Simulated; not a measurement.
# RbClO4, r2SCAN: a self-consistent calculation at fixed positions

Program: an electronic-structure code (development build), plane waves with its own PAW datasets. The cell is strained, with displaced atoms. It was generated, and needn't be a real material.

## Input

Lengths are in Å, energies in eV and positions fractional. Keys for the starting density, mixing and convergence are left out.

```yaml
crystal:
  lattice:
    - [-0.064451, 3.881605, 3.992512]
    - [3.864212, 0.025207, 3.902854]
    - [3.923962, 3.851696, -0.034543]
  atoms:
    - { symbol: Rb, position: [0.485871, 0.521289, 0.474712] }
    - { symbol: Cl, position: [0.027686, 0.995055, 0.976098] }
    - { symbol: O, position: [0.120934, 0.1485, 0.096447] }
    - { symbol: O, position: [0.624508, 0.102492, 0.115627] }
    - { symbol: O, position: [0.12827, 0.162655, 0.557286] }
    - { symbol: O, position: [0.124848, 0.587971, 0.131597] }
kpoints:
  mp_grid: { grid: [4, 4, 4], shift: [0.0, 0.5, 0.5] }
magnetization:
  spin_polarized: false
scf:
  occupations: { method: gaussian, width: 0.0158 }
  lower_state_search: "off"
hamiltonian:
  pseudopotentials: { kind: paw }
  xc: r2scan
basis:
  ecutwfc: 500
```

## Result

- Free energy: -6623.6818 eV per cell, -1103.9470 eV per atom (its zero depends on the PAW datasets)
- Energy extrapolated to zero smearing: -6623.6818 eV per cell
- Valence electrons: 40
- k-points at the start of the run: 32
- Spin: not polarised

Electrons near each atom are the smooth valence density's integral over a sphere (radii in Å: Rb 1.40, Cl 1.28, O 0.95). The spheres may overlap, only waves up to 11 Å⁻¹ are summed, and the values aren't ionic charges.

| Atom | Electrons |
|---|---|
| Rb 1 | 7.44 |
| Cl 2 | 6.72 |
| O 3 | 5.53 |
| O 4 | 5.38 |
| O 5 | 5.35 |
| O 6 | 5.39 |

Long-wave Fourier components of the smooth valence density, as its integral over the cell times exp(-iG·r), in electrons:

| h k l | d, Å | Re | Im |
|---|---|---|---|
| 1 0 0 | 4.589 | 5.93 | -8.75 |
| 0 0 1 | 4.543 | 5.48 | -8.78 |
| 1 1 1 | 4.492 | 4.04 | 8.51 |
| 0 1 0 | 4.453 | 4.22 | -8.12 |
| 1 1 0 | 3.963 | 6.00 | -0.74 |
| 0 1 1 | 3.925 | 8.97 | 0.80 |
| 1 0 1 | 3.854 | 7.98 | 1.04 |
| 1 0 -1 | 2.834 | 6.63 | 0.40 |
| 2 1 1 | 2.783 | 6.10 | 0.45 |
| 1 -1 0 | 2.751 | 6.05 | 3.32 |
| 1 1 2 | 2.749 | 6.57 | -0.22 |
| 1 2 1 | 2.746 | 6.18 | -0.21 |
| 0 1 -1 | 2.744 | 6.64 | -0.90 |
| 2 1 0 | 2.412 | -7.23 | -4.92 |

This state isn't known to be the ground state.
